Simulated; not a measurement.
# Au4Gd4, a composed functional: a self-consistent calculation at fixed positions

Program: an electronic-structure code (development build), plane waves with its own PAW datasets. The cell is a slab in vacuum. It was generated, and needn't be a real material.

## Input

Lengths are in Å, energies in eV and positions fractional. Keys for the starting density, mixing and convergence are left out.

```yaml
crystal:
  lattice:
    - [3.652778, 0.0, 0.0]
    - [-0.156695, -5.199659, 0.0]
    - [0.0, 0.0, 20.014806]
  atoms:
    - { symbol: Au, position: [0.992039, 0.257918, 0.068688] }
    - { symbol: Au, position: [0.979592, 0.761905, 0.196715] }
    - { symbol: Au, position: [0.984212, 0.269845, 0.334952] }
    - { symbol: Au, position: [0.943709, 0.784241, 0.466194] }
    - { symbol: Gd, position: [0.494351, 0.756805, 0.067986] }
    - { symbol: Gd, position: [0.473785, 0.258824, 0.198727] }
    - { symbol: Gd, position: [0.467937, 0.787779, 0.330595] }
    - { symbol: Gd, position: [0.44567, 0.288531, 0.46415] }
kpoints:
  mp_grid: { grid: [5, 4, 1], shift: [0.5, 0.0, 0.0] }
magnetization:
  spin_polarized: false
scf:
  occupations: { method: fermi_dirac, width: 0.0761 }
  lower_state_search: standard
hamiltonian:
  pseudopotentials: { kind: paw }
  xc: { exchange: r2scan, correlation: pbe }
basis:
  ecutwfc: 500
```

## Result

- Free energy: -89999.4691 eV per cell, -11249.9336 eV per atom (its zero depends on the PAW datasets)
- Energy extrapolated to zero smearing: -89999.3243 eV per cell
- Valence electrons: 148
- k-points at the start of the run: 11
- Spin: not polarised

Electrons near each atom are the smooth valence density's integral over a sphere (radii in Å: Au 1.40, Gd 1.40). The spheres may overlap, only waves up to 11 Å⁻¹ are summed, and the values aren't ionic charges.

| Atom | Electrons |
|---|---|
| Au 1 | 17.83 |
| Au 2 | 17.88 |
| Au 3 | 17.88 |
| Au 4 | 17.82 |
| Gd 5 | 15.82 |
| Gd 6 | 15.82 |
| Gd 7 | 15.81 |
| Gd 8 | 15.81 |

Long-wave Fourier components of the smooth valence density, as the integral over the cell of the density times exp(-iG·r), in electrons:

| h k l | d, Å | Re | Im |
|---|---|---|---|
| 0 0 1 | 20.015 | -8.82 | -89.4 |
| 0 0 2 | 10.007 | 9.16 | -2.88 |
| 0 0 3 | 6.672 | -11.5 | -33.3 |
| 0 1 0 | 5.200 | 1.62 | -0.25 |
| 0 1 1 | 5.033 | -1.23 | -2.85 |
| 0 1 -1 | 5.033 | -0.08 | 0.13 |
| 0 0 4 | 5.004 | 7.68 | -3.75 |
| 0 1 2 | 4.614 | 0.60 | 0.77 |
| 0 1 -2 | 4.614 | -2.96 | -0.94 |
| 0 1 3 | 4.101 | -1.74 | -4.76 |
| 0 1 -3 | 4.101 | 3.36 | -6.15 |
| 0 0 5 | 4.003 | -14.3 | -21.9 |
| 1 0 0 | 3.651 | 6.19 | -0.41 |
| 0 1 4 | 3.605 | -4.47 | 2.80 |

This state isn't known to be the ground state. Spin polarisation was switched off, and a magnetic state may lie much lower.
